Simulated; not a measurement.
# Nd2Ni2Mg10, a composed functional: a self-consistent calculation at fixed positions

Program: an electronic-structure code (development build), plane waves with its own PAW datasets. The cell matches entry 4338358 of the Crystallography Open Database, at 1.045 times its volume per atom.

## Input

Lengths are in Å, energies in eV and positions fractional. Keys for the starting density, mixing and convergence are left out.

```yaml
crystal:
  lattice:
    - [4.545748, 0.0, 0.0]
    - [2.272874, -5.064716, 0.0]
    - [0.0, 0.0, -13.988027]
  atoms:
    - { symbol: Nd, position: [0.60948, 0.78104, 0.75] }
    - { symbol: Nd, position: [0.39052, 0.21896, 0.25] }
    - { symbol: Ni, position: [0.3254, 0.3492, 0.75] }
    - { symbol: Ni, position: [0.6746, 0.6508, 0.25] }
    - { symbol: Mg, position: [0.9031, 0.1938, 0.8586] }
    - { symbol: Mg, position: [0.0969, 0.8062, 0.3586] }
    - { symbol: Mg, position: [0.0969, 0.8062, 0.1414] }
    - { symbol: Mg, position: [0.9031, 0.1938, 0.6414] }
    - { symbol: Mg, position: [0.2067, 0.5866, 0.92338] }
    - { symbol: Mg, position: [0.7933, 0.4134, 0.42338] }
    - { symbol: Mg, position: [0.7933, 0.4134, 0.07662] }
    - { symbol: Mg, position: [0.2067, 0.5866, 0.57662] }
    - { symbol: Mg, position: [0.5, 0.0, 0.0] }
    - { symbol: Mg, position: [0.5, 0.0, 0.5] }
kpoints:
  mp_grid: { grid: [4, 4, 2], shift: [0.0, 0.5, 0.0] }
magnetization:
  spin_polarized: false
scf:
  occupations: { method: gaussian, width: 0.2796 }
  lower_state_search: standard
hamiltonian:
  pseudopotentials: { kind: paw }
  xc: { exchange: r2scan, correlation: pbe }
basis:
  ecutwfc: 500
```

## Result

- Free energy: -45637.1852 eV per cell, -3259.7989 eV per atom (its zero depends on the PAW datasets)
- Energy extrapolated to zero smearing: -45636.6904 eV per cell
- Valence electrons: 164
- k-points at the start of the run: 12
- Spin: not polarised

Electrons near each atom are the smooth valence density's integral over a sphere (radii in Å: Nd 1.40, Ni 1.38, Mg 1.40). The spheres may overlap, only waves up to 11 Å⁻¹ are summed, and the values aren't ionic charges.

| Atom | Electrons |
|---|---|
| Nd 1 | 11.49 |
| Nd 2 | 11.49 |
| Ni 3 | 17.45 |
| Ni 4 | 17.45 |
| Mg 5 | 8.90 |
| Mg 6 | 8.90 |
| Mg 7 | 8.90 |
| Mg 8 | 8.90 |
| Mg 9 | 8.89 |
| Mg 10 | 8.89 |
| Mg 11 | 8.89 |
| Mg 12 | 8.89 |
| Mg 13 | 8.81 |
| Mg 14 | 8.81 |

Long-wave Fourier components of the smooth valence density, as its integral over the cell times exp(-iG·r), in electrons:

| h k l | d, Å | Re | Im |
|---|---|---|---|
| 0 0 2 | 6.994 | -26.1 | 0.00 |
| 0 1 0 | 5.065 | -15.4 | 0.00 |
| 0 1 1 | 4.762 | 23.0 | 0.00 |
| 0 1 -1 | 4.762 | -23.0 | 0.00 |
| 1 0 0 | 4.147 | -8.94 | 0.00 |
| 1 1 0 | 4.147 | -8.94 | 0.00 |
| 0 1 2 | 4.102 | 12.6 | 0.00 |
| 0 1 -2 | 4.102 | 12.6 | 0.00 |
| 1 0 1 | 3.976 | 16.3 | 0.00 |
| 1 0 -1 | 3.976 | -16.3 | 0.00 |
| 1 1 1 | 3.976 | -16.3 | 0.00 |
| 1 1 -1 | 3.976 | 16.3 | 0.00 |
| 1 0 2 | 3.567 | 9.88 | 0.00 |
| 1 0 -2 | 3.567 | 9.88 | 0.00 |

This state isn't known to be the ground state.
